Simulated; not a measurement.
# Li4Fe2F2N8, a composed functional +U: a self-consistent calculation at fixed positions

Program: an electronic-structure code (development build), plane waves with its own PAW datasets. The cell is a known structure type with other elements put in, then strained and with its atoms displaced. It was generated, and needn't be a real material.

## Input

Lengths are in Å, energies in eV and positions fractional. Keys for the starting density, mixing and convergence are left out.

```yaml
crystal:
  lattice:
    - [6.155212, 0.014611, -0.041677]
    - [0.012455, 5.357186, 0.117978]
    - [-0.03301, 0.109616, 4.852546]
  atoms:
    - { symbol: Li, position: [0.255823, 0.349779, 0.003531] }
    - { symbol: Li, position: [0.258251, 0.674522, 0.515721] }
    - { symbol: Li, position: [0.761846, 0.319487, 0.007807] }
    - { symbol: Li, position: [0.741945, 0.692339, 0.490087] }
    - { symbol: Fe, position: [0.478946, 0.817194, 0.001968], spin: 4.0 }
    - { symbol: Fe, position: [0.988603, 0.178125, 0.484675], spin: 4.0 }
    - { symbol: F, position: [0.00105, 0.846331, 0.030073] }
    - { symbol: F, position: [0.494403, 0.151101, 0.484789] }
    - { symbol: "N", position: [0.21455, 0.695439, 0.891199] }
    - { symbol: "N", position: [0.275542, 0.307558, 0.396108] }
    - { symbol: "N", position: [0.792748, 0.671049, 0.883455] }
    - { symbol: "N", position: [0.709897, 0.309744, 0.404145] }
    - { symbol: "N", position: [0.001611, 0.144255, 0.908239] }
    - { symbol: "N", position: [0.524231, 0.877822, 0.413609] }
    - { symbol: "N", position: [0.47979, 0.209096, 0.846311] }
    - { symbol: "N", position: [0.015424, 0.83297, 0.337723] }
kpoints:
  mp_grid: { grid: [3, 4, 4], shift: [0.0, 0.0, 0.5] }
magnetization:
  spin_polarized: true
scf:
  occupations: { method: fermi_dirac }
  lower_state_search: "off"
hamiltonian:
  pseudopotentials: { kind: paw }
  xc:
    exchange: { pbe: { weight: 1.0, kappa: 0.78, mu: 0.2696 } }
    correlation: { pbe: 1.0 }
  hubbard:
    projectors: all-electron-ortho-atomic
    sites: [{ species: Fe, l: d, u_eff: 6.63 }]
total_charge: -1
basis:
  ecutwfc: 420
```

## Result

- Free energy: -14495.6062 eV per cell, -905.9754 eV per atom (its zero depends on the PAW datasets)
- Energy extrapolated to zero smearing: -14495.4925 eV per cell
- Valence electrons: 99
- k-points at the start of the run: 24
- Spin: collinear
- Total spin moment of the cell: about 2.7 μB

Electrons near each atom are the smooth valence density's integral over a sphere (radii in Å: Li 1.40, Fe 1.40, F 0.96, N 1.02). The spheres may overlap, only waves up to 11 Å⁻¹ are summed, and the values aren't ionic charges. The spin moments are the program's own, from other spheres that don't overlap.

| Atom | Electrons | Spin moment, μB |
|---|---|---|
| Li 1 | 4.36 | -0.02 |
| Li 2 | 3.97 | -0.01 |
| Li 3 | 4.10 | -0.01 |
| Li 4 | 4.31 | 0.00 |
| Fe 5 | 15.75 | 2.91 |
| Fe 6 | 16.02 | 2.89 |
| F 7 | 6.75 | 0.01 |
| F 8 | 6.77 | -0.01 |
| N 9 | 4.77 | -0.38 |
| N 10 | 4.71 | -0.29 |
| N 11 | 4.56 | -0.55 |
| N 12 | 4.74 | -0.26 |
| N 13 | 4.65 | -0.26 |
| N 14 | 4.84 | -0.10 |
| N 15 | 4.53 | -0.96 |
| N 16 | 4.85 | -0.10 |

Long-wave Fourier components of the smooth valence density, as its integral over the cell times exp(-iG·r), in electrons:

| h k l | d, Å | Re | Im |
|---|---|---|---|
| 1 0 0 | 6.155 | 0.37 | -1.67 |
| 0 1 0 | 5.353 | 17.0 | -0.51 |
| 0 0 1 | 4.849 | -0.31 | -2.70 |
| 1 1 0 | 4.050 | 2.72 | -9.76 |
| 1 -1 0 | 4.029 | -1.17 | 9.17 |
| 1 0 -1 | 3.834 | -9.12 | -1.55 |
| 1 0 1 | 3.784 | -7.96 | -5.01 |
| 0 1 1 | 3.676 | -2.42 | 23.4 |
| 0 1 -1 | 3.516 | -1.27 | 28.5 |
| 1 -1 -1 | 3.166 | -4.22 | -0.32 |
| 1 1 1 | 3.147 | -0.82 | -2.47 |
| 2 0 0 | 3.077 | 25.7 | 4.21 |
| 1 1 -1 | 3.071 | -1.46 | 0.04 |
| 1 -1 1 | 3.036 | -3.17 | -2.58 |

This state isn't known to be the ground state.
